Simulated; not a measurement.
# Er4InP4Ni2, PBE: a self-consistent calculation at fixed positions

Program: an electronic-structure code (development build), plane waves with its own PAW datasets. The cell is a known structure type with other elements put in, then strained and with its atoms displaced. It was generated, and needn't be a real material.

## Input

Lengths are in Å, energies in eV and positions fractional. Keys for the starting density, mixing and convergence are left out.

```yaml
crystal:
  lattice:
    - [-0.016166, 4.157013, -0.092914]
    - [7.491831, -2.108062, -0.091774]
    - [2.276424, 0.138055, -6.624035]
  atoms:
    - { symbol: Er, position: [0.378086, 0.807671, 0.397848] }
    - { symbol: Er, position: [0.564982, 0.152035, 0.630851] }
    - { symbol: Er, position: [0.343427, 0.713121, 0.931991] }
    - { symbol: Er, position: [0.658222, 0.295169, 0.076557] }
    - { symbol: In, position: [0.966681, 0.011115, 0.000132] }
    - { symbol: P, position: [0.208686, 0.385573, 0.708222] }
    - { symbol: P, position: [0.832679, 0.614607, 0.264405] }
    - { symbol: P, position: [0.101618, 0.143656, 0.347697] }
    - { symbol: P, position: [0.953057, 0.872239, 0.674616] }
    - { symbol: Ni, position: [0.211271, 0.473414, 0.338468] }
    - { symbol: Ni, position: [0.748469, 0.544981, 0.642619] }
kpoints:
  mp_grid: { grid: [5, 3, 3], shift: [0.5, 0.5, 0.5] }
magnetization:
  spin_polarized: false
scf:
  occupations: { method: fermi_dirac }
  lower_state_search: "off"
hamiltonian:
  pseudopotentials: { kind: paw }
  xc: pbe
basis:
  ecutwfc: 420
```

## Result

- Free energy: -68654.1532 eV per cell, -6241.2867 eV per atom (its zero depends on the PAW datasets)
- Energy extrapolated to zero smearing: -68653.0853 eV per cell
- Valence electrons: 157
- k-points at the start of the run: 23
- Spin: not polarised

Electrons near each atom are the smooth valence density's integral over a sphere (radii in Å: Er 1.40, In 1.40, P 1.39, Ni 1.38). The spheres may overlap, only waves up to 11 Å⁻¹ are summed, and the values aren't ionic charges.

| Atom | Electrons |
|---|---|
| Er 1 | 20.12 |
| Er 2 | 20.14 |
| Er 3 | 20.12 |
| Er 4 | 20.07 |
| In 5 | 11.57 |
| P 6 | 4.68 |
| P 7 | 4.78 |
| P 8 | 4.63 |
| P 9 | 4.70 |
| Ni 10 | 17.93 |
| Ni 11 | 17.77 |

Long-wave Fourier components of the smooth valence density, as its integral over the cell times exp(-iG·r), in electrons:

| h k l | d, Å | Re | Im |
|---|---|---|---|
| 0 1 0 | 7.031 | -13.9 | 3.49 |
| 0 0 1 | 6.576 | -7.47 | 0.71 |
| 0 1 1 | 5.921 | 6.22 | 2.38 |
| 0 1 -1 | 4.146 | 6.14 | -10.0 |
| 1 -1 0 | 4.008 | -33.4 | 0.21 |
| 1 0 0 | 3.960 | -26.7 | -3.72 |
| 0 2 1 | 3.667 | 7.59 | 5.92 |
| 1 0 1 | 3.622 | -12.9 | -1.33 |
| 0 2 0 | 3.516 | -10.6 | -7.25 |
| 1 -1 -1 | 3.508 | -14.9 | -0.40 |
| 0 1 2 | 3.470 | -27.4 | 4.15 |
| 1 -1 1 | 3.342 | 25.1 | 6.87 |
| 0 0 2 | 3.288 | 14.7 | -3.20 |
| 1 0 -1 | 3.201 | 27.3 | 11.4 |

This state isn't known to be the ground state.
